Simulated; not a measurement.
# Al2Se4, PBE: a self-consistent calculation at fixed positions

Program: an electronic-structure code (development build), plane waves with its own PAW datasets. The cell is a known structure type with other elements put in, then strained and with its atoms displaced. It was generated, and needn't be a real material.

## Input

Lengths are in Å, energies in eV and positions fractional. Keys for the starting density, mixing and convergence are left out.

```yaml
crystal:
  lattice:
    - [3.345747, -0.065688, 0.025733]
    - [-1.729761, 2.89839, -0.043429]
    - [0.100112, -0.13729, 12.518032]
  atoms:
    - { symbol: Al, position: [0.300868, 0.615391, 0.25197] }
    - { symbol: Al, position: [0.688056, 0.378797, 0.759295] }
    - { symbol: Se, position: [0.31051, 0.61454, 0.637962] }
    - { symbol: Se, position: [0.627408, 0.331881, 0.137574] }
    - { symbol: Se, position: [0.371285, 0.700752, 0.884793] }
    - { symbol: Se, position: [0.655017, 0.33558, 0.365412] }
kpoints:
  mp_grid: { grid: [6, 6, 2], shift: [0.5, 0.5, 0.0] }
magnetization:
  spin_polarized: false
scf:
  occupations: { method: fermi_dirac, width: 0.0178 }
  lower_state_search: "off"
hamiltonian:
  pseudopotentials: { kind: paw }
  xc: pbe
basis:
  ecutwfc: 420
```

## Result

- Free energy: -22952.0750 eV per cell, -3825.3458 eV per atom (its zero depends on the PAW datasets)
- Energy extrapolated to zero smearing: -22952.0717 eV per cell
- Valence electrons: 70
- k-points at the start of the run: 36
- Spin: not polarised

Electrons near each atom are the smooth valence density's integral over a sphere (radii in Å: Al 1.40, Se 1.40). The spheres may overlap, only waves up to 11 Å⁻¹ are summed, and the values aren't ionic charges.

| Atom | Electrons |
|---|---|
| Al 1 | 2.81 |
| Al 2 | 2.55 |
| Se 3 | 15.14 |
| Se 4 | 15.22 |
| Se 5 | 15.08 |
| Se 6 | 15.22 |

Long-wave Fourier components of the smooth valence density, as its integral over the cell times exp(-iG·r), in electrons:

| h k l | d, Å | Re | Im |
|---|---|---|---|
| 0 0 1 | 12.515 | 1.49 | -1.32 |
| 0 0 2 | 6.257 | -8.58 | 0.44 |
| 0 0 3 | 4.172 | 3.19 | 3.26 |
| 0 0 4 | 3.129 | -41.8 | 6.94 |
| 1 -1 0 | 2.938 | -16.7 | -0.47 |
| 1 -1 1 | 2.876 | -28.5 | -0.16 |
| 0 1 0 | 2.863 | -22.5 | -1.23 |
| 1 -1 -1 | 2.845 | 27.3 | 0.64 |
| 1 0 0 | 2.839 | -24.7 | -1.17 |
| 0 1 -1 | 2.804 | 27.8 | 3.19 |
| 0 1 1 | 2.779 | -21.9 | 2.84 |
| 1 0 1 | 2.770 | 20.0 | 1.94 |
| 1 0 -1 | 2.768 | -27.3 | -2.38 |
| 1 -1 2 | 2.684 | 1.28 | -0.75 |

This state isn't known to be the ground state.
